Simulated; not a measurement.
# Au2Pb3Ag, a composed functional: a self-consistent calculation at fixed positions

Program: an electronic-structure code (development build), plane waves with its own PAW datasets. The cell is a crystal's, with a point defect. It was generated, and needn't be a real material.

## Input

Lengths are in Å, energies in eV and positions fractional. Keys for the starting density, mixing and convergence are left out.

```yaml
crystal:
  lattice:
    - [-3.441081, 3.507294, 2.949862]
    - [3.43308, -3.512227, 2.946257]
    - [3.418659, 3.489804, -2.955656]
  atoms:
    - { symbol: Au, position: [0.249042, 0.258134, 0.001497] }
    - { symbol: Au, position: [0.73351, 0.709343, 0.989849] }
    - { symbol: Pb, position: [0.655649, 0.143658, 0.81357] }
    - { symbol: Pb, position: [0.158332, 0.29421, 0.514814] }
    - { symbol: Pb, position: [0.3305, 0.859859, 0.199833] }
    - { symbol: Ag, position: [0.811433, 0.623543, 0.469543] }
kpoints:
  mp_grid: { grid: [2, 2, 2], shift: [0, 0, 0] }
magnetization:
  spin_polarized: false
scf:
  occupations: { method: fermi_dirac }
hamiltonian:
  pseudopotentials: { kind: paw }
  xc: { exchange: pbe, correlation: pbe, exx: { coeff: 0.121 } }
basis:
  ecutwfc: 420
```

## Result

The hybrid ran on the mesh above. Its free energy and density were then corrected to a 4×4×4 mesh, by adding the change that a PBE run showed between the two meshes.

- Free energy: -69610.2000 eV per cell, -11601.7000 eV per atom (its zero depends on the PAW datasets)
- Valence electrons: 99
- k-points at the start of the run: 8
- Spin: not polarised

Electrons near each atom are the smooth valence density's integral over a sphere (radii in Å: Au 1.40, Pb 1.40, Ag 1.40). The spheres may overlap, only waves up to 11 Å⁻¹ are summed, and the values aren't ionic charges.

| Atom | Electrons |
|---|---|
| Au 1 | 17.90 |
| Au 2 | 17.89 |
| Pb 3 | 12.03 |
| Pb 4 | 12.03 |
| Pb 5 | 12.02 |
| Ag 6 | 17.94 |

Long-wave Fourier components of the smooth valence density, as its integral over the cell times exp(-iG·r), in electrons:

| h k l | d, Å | Re | Im |
|---|---|---|---|
| 1 -1 0 | 4.911 | 23.1 | -9.45 |
| 0 0 1 | 4.880 | 12.3 | -1.53 |
| 0 1 -1 | 4.513 | -3.20 | -3.42 |
| 1 0 0 | 4.505 | -0.71 | 5.35 |
| 1 0 -1 | 4.475 | -2.67 | -4.01 |
| 0 1 0 | 4.463 | -5.70 | 0.51 |
| 1 -1 1 | 3.498 | 4.41 | 5.08 |
| 1 -1 -1 | 3.426 | 14.2 | 4.35 |
| 1 1 -1 | 2.948 | 11.0 | 3.62 |
| 1 -2 1 | 2.761 | 18.1 | -5.24 |
| 2 -1 0 | 2.760 | 25.4 | -0.34 |
| 0 1 -2 | 2.752 | -20.4 | 3.07 |
| 1 0 1 | 2.746 | -20.5 | -5.77 |
| 2 -1 -1 | 2.735 | -25.9 | 1.13 |

This state isn't known to be the ground state.
